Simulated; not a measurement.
# BaB2O5Cu, PBE: a self-consistent calculation at fixed positions

Program: an electronic-structure code (development build), plane waves with its own PAW datasets. The cell is strained, with displaced atoms. It was generated, and needn't be a real material.

## Input

Lengths are in Å, energies in eV and positions fractional. Keys for the starting density, mixing and convergence are left out.

```yaml
crystal:
  lattice:
    - [3.30343, 4.549914, -0.130532]
    - [3.263408, -4.521595, 0.050251]
    - [0.478967, 0.079735, -4.054407]
  atoms:
    - { symbol: Ba, position: [0.962394, 0.963309, 0.992215] }
    - { symbol: B, position: [0.4787, 0.877087, 0.615969] }
    - { symbol: B, position: [0.12876, 0.48056, 0.37817] }
    - { symbol: O, position: [0.222567, 0.753409, 0.469213] }
    - { symbol: O, position: [0.517918, 0.106827, 0.764575] }
    - { symbol: O, position: [0.915577, 0.489998, 0.260238] }
    - { symbol: O, position: [0.654102, 0.740721, 0.548005] }
    - { symbol: O, position: [0.265579, 0.316667, 0.434012] }
    - { symbol: Cu, position: [0.591682, 0.411519, 0.466402] }
kpoints:
  mp_grid: { grid: [4, 4, 5], shift: [0.5, 0.5, 0.5] }
magnetization:
  spin_polarized: false
scf:
  occupations: { method: fermi_dirac }
  lower_state_search: "off"
hamiltonian:
  pseudopotentials: { kind: paw }
  xc: pbe
basis:
  ecutwfc: 420
```

## Result

- Free energy: -15729.0434 eV per cell, -1747.6715 eV per atom (its zero depends on the PAW datasets)
- Energy extrapolated to zero smearing: -15728.9801 eV per cell
- Valence electrons: 65
- k-points at the start of the run: 40
- Spin: not polarised

Electrons near each atom are the smooth valence density's integral over a sphere (radii in Å: Ba 1.40, B 1.15, O 0.95, Cu 1.40). The spheres may overlap, only waves up to 11 Å⁻¹ are summed, and the values aren't ionic charges.

| Atom | Electrons |
|---|---|
| Ba 1 | 7.34 |
| B 2 | 4.35 |
| B 3 | 4.87 |
| O 4 | 5.80 |
| O 5 | 5.79 |
| O 6 | 5.90 |
| O 7 | 5.85 |
| O 8 | 5.87 |
| Cu 9 | 19.84 |

Long-wave Fourier components of the smooth valence density, as the integral over the cell of the density times exp(-iG·r), in electrons:

| h k l | d, Å | Re | Im |
|---|---|---|---|
| 1 0 0 | 5.299 | -11.9 | 6.10 |
| 0 1 0 | 5.279 | -12.2 | -4.08 |
| 1 -1 0 | 4.533 | 5.36 | -14.2 |
| 0 0 1 | 4.046 | -27.6 | -4.72 |
| 1 0 1 | 3.435 | 17.4 | -9.54 |
| 0 1 1 | 3.347 | 17.3 | 16.2 |
| 1 1 0 | 3.256 | 6.17 | 2.13 |
| 0 1 -1 | 3.091 | 20.4 | -10.6 |
| 1 -1 1 | 3.079 | -7.22 | 8.08 |
| 1 0 -1 | 3.034 | 17.9 | 6.55 |
| 1 -1 -1 | 2.962 | -2.33 | 9.53 |
| 2 -1 0 | 2.745 | 2.73 | 14.7 |
| 1 -2 0 | 2.737 | 5.45 | 14.4 |
| 1 1 1 | 2.714 | -10.4 | -0.43 |

This state isn't known to be the ground state.
